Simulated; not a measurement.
# GeSnHg2As4, PBE: a self-consistent calculation at fixed positions

Program: an electronic-structure code (development build), plane waves with its own PAW datasets. The cell is a crystal's, with a point defect. It was generated, and needn't be a real material.

## Input

Lengths are in Å, energies in eV and positions fractional. Keys for the starting density, mixing and convergence are left out.

```yaml
crystal:
  lattice:
    - [-0.024618, 5.848129, 0.022579]
    - [5.976209, -0.024618, -0.011274]
    - [2.986371, 2.890575, -5.534771]
  atoms:
    - { symbol: Ge, position: [0.500998, 0.517988, 0.999267] }
    - { symbol: Sn, position: [0.242864, 0.742181, 0.514748] }
    - { symbol: Hg, position: [0.991888, 0.992044, 0.012276] }
    - { symbol: Hg, position: [0.744581, 0.256772, 0.506404] }
    - { symbol: As, position: [0.393743, 0.411771, 0.736959] }
    - { symbol: As, position: [0.610594, 0.125591, 0.246656] }
    - { symbol: As, position: [0.882705, 0.838174, 0.751365] }
    - { symbol: As, position: [0.154256, 0.620807, 0.262371] }
kpoints:
  mp_grid: { grid: [4, 4, 3], shift: [0.5, 0.5, 0.5] }
magnetization:
  spin_polarized: false
scf:
  occupations: { method: fermi_dirac }
  lower_state_search: "off"
hamiltonian:
  pseudopotentials: { kind: paw }
  xc: pbe
basis:
  ecutwfc: 420
```

## Result

- Free energy: -57368.7216 eV per cell, -7171.0902 eV per atom (its zero depends on the PAW datasets)
- Energy extrapolated to zero smearing: -57368.7192 eV per cell
- Valence electrons: 128
- k-points at the start of the run: 24
- Spin: not polarised

Electrons near each atom are the smooth valence density's integral over a sphere (radii in Å: Ge 1.40, Sn 1.40, Hg 1.40, As 1.40). The spheres may overlap, only waves up to 11 Å⁻¹ are summed, and the values aren't ionic charges.

| Atom | Electrons |
|---|---|
| Ge 1 | 13.10 |
| Sn 2 | 12.76 |
| Hg 3 | 18.71 |
| Hg 4 | 18.74 |
| As 5 | 14.34 |
| As 6 | 14.24 |
| As 7 | 14.36 |
| As 8 | 14.33 |

Long-wave Fourier components of the smooth valence density, as its integral over the cell times exp(-iG·r), in electrons:

| h k l | d, Å | Re | Im |
|---|---|---|---|
| 0 0 1 | 5.540 | -1.00 | 0.48 |
| 0 1 1 | 5.268 | 3.18 | 2.23 |
| 0 1 0 | 5.252 | -0.82 | 0.52 |
| 1 0 0 | 5.188 | 1.56 | 4.81 |
| 1 0 1 | 5.155 | 2.33 | -2.20 |
| 1 -1 0 | 4.197 | 0.78 | -0.51 |
| 1 1 1 | 4.162 | 1.14 | -0.60 |
| 1 -1 -1 | 3.359 | 43.0 | -38.2 |
| 1 -1 1 | 3.333 | 48.7 | 41.5 |
| 1 1 0 | 3.332 | 48.3 | 42.8 |
| 1 1 2 | 3.323 | 43.7 | -45.8 |
| 0 1 2 | 3.147 | 3.62 | -7.93 |
| 0 1 -1 | 3.137 | 9.42 | 10.3 |
| 1 0 -1 | 3.134 | 5.40 | -3.11 |

This state isn't known to be the ground state.
